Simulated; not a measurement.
# Sc3SnC, a composed functional: a self-consistent calculation at fixed positions

Program: an electronic-structure code (development build), plane waves with its own PAW datasets. The cell is a known structure type with other elements put in, then strained and with its atoms displaced. It was generated, and needn't be a real material.

## Input

Lengths are in Å, energies in eV and positions fractional. Keys for the starting density, mixing and convergence are left out.

```yaml
crystal:
  lattice:
    - [4.514087, 0.125589, 0.059277]
    - [0.125589, 4.610112, 0.015017]
    - [0.059277, 0.015017, 4.450332]
  atoms:
    - { symbol: Sc, position: [0.994318, 0.508909, 0.483943] }
    - { symbol: Sc, position: [0.504295, 0.045332, 0.495501] }
    - { symbol: Sc, position: [0.502523, 0.505827, 0.018758] }
    - { symbol: Sn, position: [0.005792, 0.014377, 0.996754] }
    - { symbol: C, position: [0.491869, 0.47821, 0.513097] }
kpoints:
  mp_grid: { grid: [4, 4, 4], shift: [0.5, 0.5, 0.5] }
magnetization:
  spin_polarized: false
scf:
  occupations: { method: fermi_dirac }
  lower_state_search: "off"
hamiltonian:
  pseudopotentials: { kind: paw }
  xc: { exchange: { b88: 0.82, rpbe: 0.18 }, correlation: pbesol }
basis:
  ecutwfc: 420
```

## Result

- Free energy: -12740.6652 eV per cell, -2548.1330 eV per atom (its zero depends on the PAW datasets)
- Energy extrapolated to zero smearing: -12740.6145 eV per cell
- Valence electrons: 51
- k-points at the start of the run: 32
- Spin: not polarised

Electrons near each atom are the smooth valence density's integral over a sphere (radii in Å: Sc 1.40, Sn 1.40, C 1.06). The spheres may overlap, only waves up to 11 Å⁻¹ are summed, and the values aren't ionic charges.

| Atom | Electrons |
|---|---|
| Sc 1 | 9.71 |
| Sc 2 | 9.84 |
| Sc 3 | 9.75 |
| Sn 4 | 12.41 |
| C 5 | 3.90 |

Long-wave Fourier components of the smooth valence density, as its integral over the cell times exp(-iG·r), in electrons:

| h k l | d, Å | Re | Im |
|---|---|---|---|
| 0 1 0 | 4.605 | -1.21 | -3.06 |
| 1 0 0 | 4.508 | -0.88 | 0.09 |
| 0 0 1 | 4.449 | -0.88 | -1.57 |
| 1 1 0 | 3.313 | 5.07 | 1.31 |
| 1 0 1 | 3.209 | 4.85 | -0.23 |
| 0 1 1 | 3.208 | 4.96 | 2.61 |
| 0 1 -1 | 3.191 | 4.81 | 0.12 |
| 1 -1 0 | 3.136 | 4.79 | -1.94 |
| 1 0 -1 | 3.126 | 4.59 | -0.74 |
| 1 1 1 | 2.688 | 22.1 | -3.15 |
| 1 1 -1 | 2.628 | 21.6 | -3.82 |
| 1 -1 1 | 2.581 | 21.2 | 2.97 |
| 1 -1 -1 | 2.546 | 21.0 | 2.20 |
| 0 2 0 | 2.302 | 21.6 | -4.08 |

This state isn't known to be the ground state.
